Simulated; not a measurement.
# Ti2Sb2, r2SCAN +U: a self-consistent calculation at fixed positions

Program: an electronic-structure code (development build), plane waves with its own PAW datasets. The cell is a known structure type with other elements put in, at an estimated volume. It was generated, and needn't be a real material.

## Input

Lengths are in Å, energies in eV and positions fractional. Keys for the starting density, mixing and convergence are left out.

```yaml
crystal:
  lattice:
    - [5.63920114, 2.81960057, 2.81960057]
    - [2.81960057, 5.63920114, 2.81960057]
    - [2.81960057, 2.81960057, 5.63920114]
  atoms:
    - { symbol: Ti, position: [0.0, 0.0, 0.0], spin: 1.0 }
    - { symbol: Ti, position: [0.5, 0.5, 0.5], spin: -1.0 }
    - { symbol: Sb, position: [0.25, 0.25, 0.25] }
    - { symbol: Sb, position: [0.75, 0.75, 0.75] }
kpoints:
  mp_grid: { grid: [5, 5, 5], shift: [0.5, 0.5, 0.5] }
magnetization:
  spin_polarized: true
scf:
  occupations: { method: fermi_dirac, width: 0.0348 }
hamiltonian:
  pseudopotentials: { kind: paw }
  xc: r2scan
  hubbard:
    projectors: all-electron-ortho-atomic
    sites: [{ species: Ti, l: d, u_eff: 1.93 }]
basis:
  ecutwfc: 500
```

## Result

- Free energy: -18005.5433 eV per cell, -4501.3858 eV per atom (its zero depends on the PAW datasets)
- Energy extrapolated to zero smearing: -18005.5422 eV per cell
- Valence electrons: 54
- k-points at the start of the run: 63 (the crystal's symmetry wasn't imposed)
- Spin: collinear
- Total spin moment of the cell: about -0.1 μB

Electrons near each atom are the smooth valence density's integral over a sphere (radii in Å: Ti 1.40, Sb 1.40). The spheres may overlap, only waves up to 11 Å⁻¹ are summed, and the values aren't ionic charges. The spin moments are the program's own, from other spheres that don't overlap.

| Atom | Electrons | Spin moment, μB |
|---|---|---|
| Ti 1 | 10.72 | 1.07 |
| Ti 2 | 10.73 | -1.15 |
| Sb 3 | 13.40 | 0.00 |
| Sb 4 | 13.40 | 0.00 |

Long-wave Fourier components of the smooth valence density, as the integral over the cell of the density times exp(-iG·r), in electrons:

| h k l | d, Å | Re | Im |
|---|---|---|---|
| 1 0 0 | 3.401 | 0.04 | 0.00 |
| 0 1 0 | 3.401 | 0.04 | 0.00 |
| 0 1 1 | 3.256 | -3.68 | 0.00 |
| 1 1 0 | 3.256 | -3.74 | 0.00 |
| 1 0 1 | 3.256 | -3.64 | 0.00 |
| 2 2 2 | 3.256 | -3.70 | 0.00 |
| 1 1 2 | 2.820 | 30.6 | 0.00 |
| 2 1 1 | 2.820 | 30.7 | 0.00 |
| 1 2 1 | 2.820 | 30.6 | 0.00 |
| 2 2 1 | 2.587 | -0.05 | 0.00 |
| 2 1 2 | 2.587 | -0.11 | 0.00 |
| 2 2 3 | 2.171 | -0.14 | 0.00 |
| 2 3 2 | 2.171 | 0.04 | 0.00 |
| 3 2 2 | 2.171 | -0.09 | 0.00 |

This state isn't known to be the ground state.
